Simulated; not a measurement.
# YCd, r2SCAN: a self-consistent calculation at fixed positions

Program: an electronic-structure code (development build), plane waves with its own PAW datasets. The cell matches entry 1524798 of the Crystallography Open Database, at 0.979 times its volume per atom.

## Input

Lengths are in Å, energies in eV and positions fractional. Keys for the starting density, mixing and convergence are left out.

```yaml
crystal:
  lattice:
    - [3.69333916, 0.0, 0.0]
    - [0.0, 3.69333916, 0.0]
    - [0.0, 0.0, 3.69333916]
  atoms:
    - { symbol: "Y", position: [0.5, 0.5, 0.5] }
    - { symbol: Cd, position: [0.0, 0.0, 0.0] }
kpoints:
  mp_grid: { grid: [5, 5, 5], shift: [0.0, 0.0, 0.0] }
magnetization:
  spin_polarized: false
scf:
  occupations: { method: fermi_dirac }
  lower_state_search: "off"
hamiltonian:
  pseudopotentials: { kind: paw }
  xc: r2scan
basis:
  ecutwfc: 500
```

## Result

- Free energy: -12128.7065 eV per cell, -6064.3532 eV per atom (its zero depends on the PAW datasets)
- Energy extrapolated to zero smearing: -12128.6690 eV per cell
- Valence electrons: 31
- k-points at the start of the run: 10
- Spin: not polarised

Electrons near each atom are the smooth valence density's integral over a sphere (radii in Å: Y 1.40, Cd 1.40). The spheres may overlap, only waves up to 11 Å⁻¹ are summed, and the values aren't ionic charges.

| Atom | Electrons |
|---|---|
| Y 1 | 8.80 |
| Cd 2 | 18.88 |

Long-wave Fourier components of the smooth valence density, as its integral over the cell times exp(-iG·r), in electrons:

| h k l | d, Å | Re | Im |
|---|---|---|---|
| 0 0 1 | 3.693 | 8.84 | 0.00 |
| 0 1 0 | 3.693 | 8.84 | 0.00 |
| 1 0 0 | 3.693 | 8.84 | 0.00 |
| 0 1 1 | 2.612 | 16.5 | 0.00 |
| 0 1 -1 | 2.612 | 16.5 | 0.00 |
| 1 0 1 | 2.612 | 16.5 | 0.00 |
| 1 0 -1 | 2.612 | 16.5 | 0.00 |
| 1 1 0 | 2.612 | 16.5 | 0.00 |
| 1 -1 0 | 2.612 | 16.5 | 0.00 |
| 1 1 1 | 2.132 | 6.58 | 0.00 |
| 1 1 -1 | 2.132 | 6.58 | 0.00 |
| 1 -1 1 | 2.132 | 6.58 | 0.00 |
| 1 -1 -1 | 2.132 | 6.58 | 0.00 |
| 0 0 2 | 1.847 | 10.7 | 0.00 |

This state isn't known to be the ground state.
